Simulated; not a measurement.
# Ge2Br6Rb2, r2SCAN: a self-consistent calculation at fixed positions

Program: an electronic-structure code (development build), plane waves with its own PAW datasets. The cell is a known structure type with other elements put in, then strained and with its atoms displaced. It was generated, and needn't be a real material.

## Input

Lengths are in Å, energies in eV and positions fractional. Keys for the starting density, mixing and convergence are left out.

```yaml
crystal:
  lattice:
    - [8.150041, -0.143649, 0.168049]
    - [-0.124821, 7.421236, 0.141667]
    - [-1.547761, 0.142942, 5.694924]
  atoms:
    - { symbol: Ge, position: [0.120645, 0.274283, 0.077609] }
    - { symbol: Ge, position: [0.873691, 0.770803, 0.926196] }
    - { symbol: Br, position: [0.13165, 0.225971, 0.676436] }
    - { symbol: Br, position: [0.862508, 0.76066, 0.280603] }
    - { symbol: Br, position: [0.351218, 0.007579, 0.182259] }
    - { symbol: Br, position: [0.665765, 0.496831, 0.816626] }
    - { symbol: Br, position: [0.694429, 0.00226, 0.825722] }
    - { symbol: Br, position: [0.316243, 0.526849, 0.187373] }
    - { symbol: Rb, position: [0.712577, 0.268803, 0.287513] }
    - { symbol: Rb, position: [0.283536, 0.759452, 0.672312] }
kpoints:
  mp_grid: { grid: [3, 3, 3], shift: [0.5, 0.0, 0.0] }
magnetization:
  spin_polarized: false
scf:
  occupations: { method: gaussian, width: 0.0874 }
  lower_state_search: "off"
hamiltonian:
  pseudopotentials: { kind: paw }
  xc: r2scan
basis:
  ecutwfc: 500
```

## Result

- Free energy: -31929.5108 eV per cell, -3192.9511 eV per atom (its zero depends on the PAW datasets)
- Energy extrapolated to zero smearing: -31929.5108 eV per cell
- Valence electrons: 88
- k-points at the start of the run: 14
- Spin: not polarised

Electrons near each atom are the smooth valence density's integral over a sphere (radii in Å: Ge 1.40, Br 1.40, Rb 1.40). The spheres may overlap, only waves up to 11 Å⁻¹ are summed, and the values aren't ionic charges.

| Atom | Electrons |
|---|---|
| Ge 1 | 12.62 |
| Ge 2 | 13.20 |
| Br 3 | 6.11 |
| Br 4 | 6.34 |
| Br 5 | 6.08 |
| Br 6 | 6.12 |
| Br 7 | 6.21 |
| Br 8 | 6.12 |
| Rb 9 | 7.46 |
| Rb 10 | 7.45 |

Long-wave Fourier components of the smooth valence density, as the integral over the cell of the density times exp(-iG·r), in electrons:

| h k l | d, Å | Re | Im |
|---|---|---|---|
| 1 0 0 | 7.907 | 11.8 | 0.95 |
| 0 1 0 | 7.413 | 0.69 | 0.67 |
| 0 0 1 | 5.722 | 22.6 | -1.43 |
| 1 -1 0 | 5.472 | 11.3 | 2.03 |
| 1 1 0 | 5.346 | -10.3 | 1.43 |
| 1 0 -1 | 5.281 | 15.2 | 2.75 |
| 0 1 1 | 4.620 | -12.3 | 2.81 |
| 0 1 -1 | 4.445 | 11.9 | -2.46 |
| 1 -1 -1 | 4.412 | 14.8 | -1.18 |
| 1 1 -1 | 4.198 | -16.9 | 1.56 |
| 1 0 1 | 4.181 | 4.87 | 3.52 |
| 2 0 0 | 3.954 | -19.8 | 0.57 |
| 0 2 0 | 3.707 | -22.7 | 5.49 |
| 2 0 -1 | 3.697 | -4.49 | 1.46 |

This state isn't known to be the ground state.
